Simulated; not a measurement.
# AgO2Fe, PBE0: a self-consistent calculation at fixed positions

Program: an electronic-structure code (development build), plane waves with its own PAW datasets. The cell is strained, with displaced atoms. It was generated, and needn't be a real material.

## Input

Lengths are in Å, energies in eV and positions fractional. Keys for the starting density, mixing and convergence are left out.

```yaml
crystal:
  lattice:
    - [2.997905, 0.020944, -0.024267]
    - [-1.480815, 2.585764, -0.020395]
    - [-1.542386, 0.778352, 6.396309]
  atoms:
    - { symbol: Ag, position: [0.00027, 0.975043, 0.000689] }
    - { symbol: O, position: [0.123489, 0.905442, 0.329892] }
    - { symbol: O, position: [0.893744, 0.134156, 0.673046] }
    - { symbol: Fe, position: [0.502227, 0.521326, 0.501602], spin: 4.0 }
kpoints:
  mp_grid: { grid: [4, 4, 2], shift: [0, 0, 0] }
magnetization:
  spin_polarized: true
scf:
  occupations: { method: gaussian, width: 0.0158 }
hamiltonian:
  pseudopotentials: { kind: paw }
  xc: pbe0
basis:
  ecutwfc: 420
```

## Result

The hybrid ran on the mesh above. Its free energy and density were then corrected to a 7×7×3 mesh, by adding the change that a PBE run showed between the two meshes.

- Free energy: -13206.3334 eV per cell, -3301.5834 eV per atom (its zero depends on the PAW datasets)
- Valence electrons: 47
- k-points at the start of the run: 20
- Spin: collinear
- Total spin moment of the cell: about 5.4 μB

Electrons near each atom are the smooth valence density's integral over a sphere (radii in Å: Ag 1.40, O 0.95, Fe 1.40). The spheres may overlap, only waves up to 11 Å⁻¹ are summed, and the values aren't ionic charges. The spin moments are the program's own, from other spheres that don't overlap.

| Atom | Electrons | Spin moment, μB |
|---|---|---|
| Ag 1 | 18.11 | 0.03 |
| O 2 | 5.74 | 0.30 |
| O 3 | 5.74 | 0.30 |
| Fe 4 | 15.60 | 4.03 |

Long-wave Fourier components of the smooth valence density, as its integral over the cell times exp(-iG·r), in electrons:

| h k l | d, Å | Re | Im |
|---|---|---|---|
| 0 0 1 | 6.393 | -2.68 | 0.12 |
| 0 0 2 | 3.196 | 19.5 | -0.25 |
| 0 1 0 | 2.580 | 7.00 | 2.34 |
| 1 0 0 | 2.579 | 7.06 | -0.21 |
| 1 -1 -1 | 2.558 | 7.41 | -2.49 |
| 1 0 -1 | 2.536 | 22.8 | -0.09 |
| 1 -1 0 | 2.491 | 21.5 | -0.45 |
| 0 1 1 | 2.490 | 22.2 | -0.02 |
| 0 1 -1 | 2.306 | 12.5 | 1.22 |
| 1 -1 -2 | 2.273 | 12.6 | -0.73 |
| 1 0 1 | 2.269 | 12.5 | 0.14 |
| 1 0 -2 | 2.185 | -6.14 | 0.25 |
| 1 -1 1 | 2.140 | -5.87 | -2.84 |
| 0 0 3 | 2.131 | 7.07 | -0.04 |

This state isn't known to be the ground state. A hybrid can settle in a wrong state on a partly filled d or f shell, so these values are doubtful.
